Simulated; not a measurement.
# Cu2Al2Br4, RPBE +U: a self-consistent calculation at fixed positions

Program: an electronic-structure code (development build), plane waves with its own PAW datasets. The cell is a known structure type with other elements put in, at an estimated volume. It was generated, and needn't be a real material.

## Input

Lengths are in Å, energies in eV and positions fractional. Keys for the starting density, mixing and convergence are left out.

```yaml
crystal:
  lattice:
    - [1.836742, 3.181329, 0.0]
    - [-1.836742, 3.181329, 0.0]
    - [0.0, 0.0, 14.515273]
  atoms:
    - { symbol: Cu, position: [0.33333, 0.33334, 0.25] }
    - { symbol: Cu, position: [0.66666, 0.66667, 0.75] }
    - { symbol: Al, position: [0.0, 0.0, 0.0] }
    - { symbol: Al, position: [0.0, 0.0, 0.5] }
    - { symbol: Br, position: [0.33333, 0.33334, 0.0859] }
    - { symbol: Br, position: [0.66666, 0.66667, 0.5859] }
    - { symbol: Br, position: [0.33333, 0.33334, 0.4141] }
    - { symbol: Br, position: [0.66667, 0.66667, 0.9141] }
kpoints:
  mp_grid: { grid: [6, 6, 2], shift: [0.0, 0.0, 0.0] }
magnetization:
  spin_polarized: false
scf:
  occupations: { method: fermi_dirac }
  lower_state_search: "off"
hamiltonian:
  pseudopotentials: { kind: paw }
  xc: rpbe
  hubbard:
    projectors: all-electron-ortho-atomic
    sites: [{ species: Cu, l: d, u: 2.12, j: 0.87 }]
basis:
  ecutwfc: 420
```

## Result

- Free energy: -25494.4012 eV per cell, -3186.8001 eV per atom (its zero depends on the PAW datasets)
- Energy extrapolated to zero smearing: -25494.3313 eV per cell
- Valence electrons: 72
- k-points at the start of the run: 14
- Spin: not polarised

Electrons near each atom are the smooth valence density's integral over a sphere (radii in Å: Cu 1.40, Al 1.40, Br 1.40). The spheres may overlap, only waves up to 11 Å⁻¹ are summed, and the values aren't ionic charges.

| Atom | Electrons |
|---|---|
| Cu 1 | 18.29 |
| Cu 2 | 18.29 |
| Al 3 | 2.51 |
| Al 4 | 2.51 |
| Br 5 | 6.37 |
| Br 6 | 6.37 |
| Br 7 | 6.37 |
| Br 8 | 6.37 |

Eigenvalues of the Hubbard occupation matrices (for one spin):

- Cu 1 3d: 0.97 0.99 0.99 1.00 1.00
- Cu 2 3d: 0.97 0.99 0.99 1.00 1.00

Long-wave Fourier components of the smooth valence density, as its integral over the cell times exp(-iG·r), in electrons:

| h k l | d, Å | Re | Im |
|---|---|---|---|
| 0 0 2 | 7.258 | -20.5 | 0.00 |
| 0 0 4 | 3.629 | 25.3 | 0.00 |
| 1 0 0 | 3.181 | -20.0 | 0.00 |
| 1 1 0 | 3.181 | -20.0 | 0.00 |
| 0 1 0 | 3.181 | -20.0 | 0.00 |
| 1 0 1 | 3.108 | -30.9 | 0.00 |
| 1 0 -1 | 3.108 | 30.9 | 0.00 |
| 0 1 1 | 3.108 | -30.9 | 0.00 |
| 0 1 -1 | 3.108 | 30.9 | 0.00 |
| 1 1 1 | 3.108 | 30.9 | 0.00 |
| 1 1 -1 | 3.108 | -30.9 | 0.00 |
| 0 1 2 | 2.914 | 12.7 | 0.00 |
| 0 1 -2 | 2.914 | 12.7 | 0.00 |
| 1 0 2 | 2.914 | 12.7 | 0.00 |

This state isn't known to be the ground state.
